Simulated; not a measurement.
# Pd2Si2Th, a composed functional: a self-consistent calculation at fixed positions

Program: an electronic-structure code (development build), plane waves with its own PAW datasets. The cell is strained, with displaced atoms. It was generated, and needn't be a real material.

## Input

Lengths are in Å, energies in eV and positions fractional. Keys for the starting density, mixing and convergence are left out.

```yaml
crystal:
  lattice:
    - [-0.017651, 4.260733, -0.00403]
    - [4.242435, -0.017651, 0.003823]
    - [2.107863, 2.126314, -5.03001]
  atoms:
    - { symbol: Pd, position: [0.685905, 0.286158, 0.485331], spin: 1.0 }
    - { symbol: Pd, position: [0.259707, 0.747841, 0.537416], spin: 1.0 }
    - { symbol: Si, position: [0.37337, 0.408306, 0.220675] }
    - { symbol: Si, position: [0.588685, 0.651527, 0.7579] }
    - { symbol: Th, position: [0.026069, 0.968986, 0.027837] }
kpoints:
  mp_grid: { grid: [3, 3, 2], shift: [0, 0, 0] }
magnetization:
  spin_polarized: true
scf:
  occupations: { method: fermi_dirac }
hamiltonian:
  pseudopotentials: { kind: paw }
  xc:
    exchange: pbe
    correlation: pbe
    exx: { coeff: 0.296, omega: 0.206 }
basis:
  ecutwfc: 420
```

## Result

The hybrid ran on the mesh above. Its free energy and density were then corrected to a 5×5×4 mesh, by adding the change that a PBE run showed between the two meshes.

- Free energy: -28465.1288 eV per cell, -5693.0258 eV per atom (its zero depends on the PAW datasets)
- Valence electrons: 56
- k-points at the start of the run: 10
- Spin: collinear, with every site's spin moment under 0.01 μB

Electrons near each atom are the smooth valence density's integral over a sphere (radii in Å: Pd 1.40, Si 1.40, Th 1.40). The spheres may overlap, only waves up to 11 Å⁻¹ are summed, and the values aren't ionic charges.

| Atom | Electrons |
|---|---|
| Pd 1 | 17.63 |
| Pd 2 | 17.65 |
| Si 3 | 3.67 |
| Si 4 | 3.85 |
| Th 5 | 8.44 |

Long-wave Fourier components of the smooth valence density, as its integral over the cell times exp(-iG·r), in electrons:

| h k l | d, Å | Re | Im |
|---|---|---|---|
| 0 0 1 | 5.030 | -21.9 | 0.86 |
| 1 0 1 | 3.926 | 13.5 | -1.44 |
| 1 0 0 | 3.921 | -3.51 | -2.47 |
| 0 1 0 | 3.912 | -0.34 | 2.04 |
| 0 1 1 | 3.906 | 1.69 | 0.74 |
| 1 -1 0 | 3.019 | -15.7 | -6.69 |
| 1 1 1 | 2.994 | -16.7 | -0.34 |
| 1 0 2 | 2.638 | -8.00 | -1.47 |
| 0 1 -1 | 2.633 | 9.13 | 0.59 |
| 1 0 -1 | 2.633 | 4.71 | 0.38 |
| 0 1 2 | 2.628 | 7.51 | -1.52 |
| 1 -1 1 | 2.591 | 19.7 | 2.34 |
| 1 -1 -1 | 2.585 | 21.6 | 6.48 |
| 1 1 2 | 2.573 | 20.9 | -2.26 |

This state isn't known to be the ground state.
